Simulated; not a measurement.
# Pd3Tl3Dy3, a composed functional: a self-consistent calculation at fixed positions

Program: an electronic-structure code (development build), plane waves with its own PAW datasets. The cell is disordered. It was generated, and needn't be a real material.

## Input

Lengths are in Å, energies in eV and positions fractional. Keys for the starting density, mixing and convergence are left out.

```yaml
crystal:
  lattice:
    - [5.206162, -0.761539, 1.293999]
    - [-0.279349, 6.265788, -0.152189]
    - [0.245863, -0.424501, 6.100396]
  atoms:
    - { symbol: Pd, position: [0.838891, 0.18177, 0.793006] }
    - { symbol: Pd, position: [0.217901, 0.119699, 0.438767] }
    - { symbol: Pd, position: [0.379913, 0.97048, 0.979169] }
    - { symbol: Tl, position: [0.672343, 0.034818, 0.438332] }
    - { symbol: Tl, position: [0.654001, 0.356016, 0.198476] }
    - { symbol: Tl, position: [0.381519, 0.681892, 0.638877] }
    - { symbol: Dy, position: [0.941652, 0.677612, 0.452286] }
    - { symbol: Dy, position: [0.220864, 0.396127, 0.021674] }
    - { symbol: Dy, position: [0.821062, 0.777609, 0.990539] }
kpoints:
  mp_grid: { grid: [4, 3, 3], shift: [0.5, 0.0, 0.0] }
magnetization:
  spin_polarized: false
scf:
  occupations: { method: fermi_dirac }
  lower_state_search: "off"
hamiltonian:
  pseudopotentials: { kind: paw }
  xc:
    exchange: { pbe: { weight: 1.0, kappa: 0.69, mu: 0.2265 } }
    correlation: pbe
basis:
  ecutwfc: 420
```

## Result

- Free energy: -87098.1088 eV per cell, -9677.5676 eV per atom (its zero depends on the PAW datasets)
- Energy extrapolated to zero smearing: -87096.9707 eV per cell
- Valence electrons: 153
- k-points at the start of the run: 18
- Spin: not polarised

Electrons near each atom are the smooth valence density's integral over a sphere (radii in Å: Pd 1.40, Tl 1.40, Dy 1.40). The spheres may overlap, only waves up to 11 Å⁻¹ are summed, and the values aren't ionic charges.

| Atom | Electrons |
|---|---|
| Pd 1 | 17.49 |
| Pd 2 | 17.38 |
| Pd 3 | 17.37 |
| Tl 4 | 11.68 |
| Tl 5 | 11.73 |
| Tl 6 | 11.60 |
| Dy 7 | 18.11 |
| Dy 8 | 18.02 |
| Dy 9 | 18.03 |

Long-wave Fourier components of the smooth valence density, as its integral over the cell times exp(-iG·r), in electrons:

| h k l | d, Å | Re | Im |
|---|---|---|---|
| 0 1 0 | 6.155 | 15.1 | -1.38 |
| 0 0 1 | 5.858 | 9.66 | -0.98 |
| 1 0 0 | 5.116 | 7.64 | 2.55 |
| 1 0 1 | 4.517 | -10.5 | 1.09 |
| 0 1 -1 | 4.339 | -1.26 | -11.7 |
| 1 -1 0 | 4.310 | 0.56 | -2.92 |
| 0 1 1 | 4.154 | -8.23 | 1.56 |
| 1 -1 1 | 4.009 | -23.4 | 1.86 |
| 1 1 0 | 3.643 | -20.6 | 7.99 |
| 1 0 -1 | 3.417 | -5.68 | -2.60 |
| 1 1 1 | 3.359 | -2.77 | 18.7 |
| 1 -1 -1 | 3.105 | 26.6 | 20.5 |
| 0 2 0 | 3.078 | -12.4 | -11.3 |
| 0 0 2 | 2.929 | 42.3 | 16.0 |

This state isn't known to be the ground state.
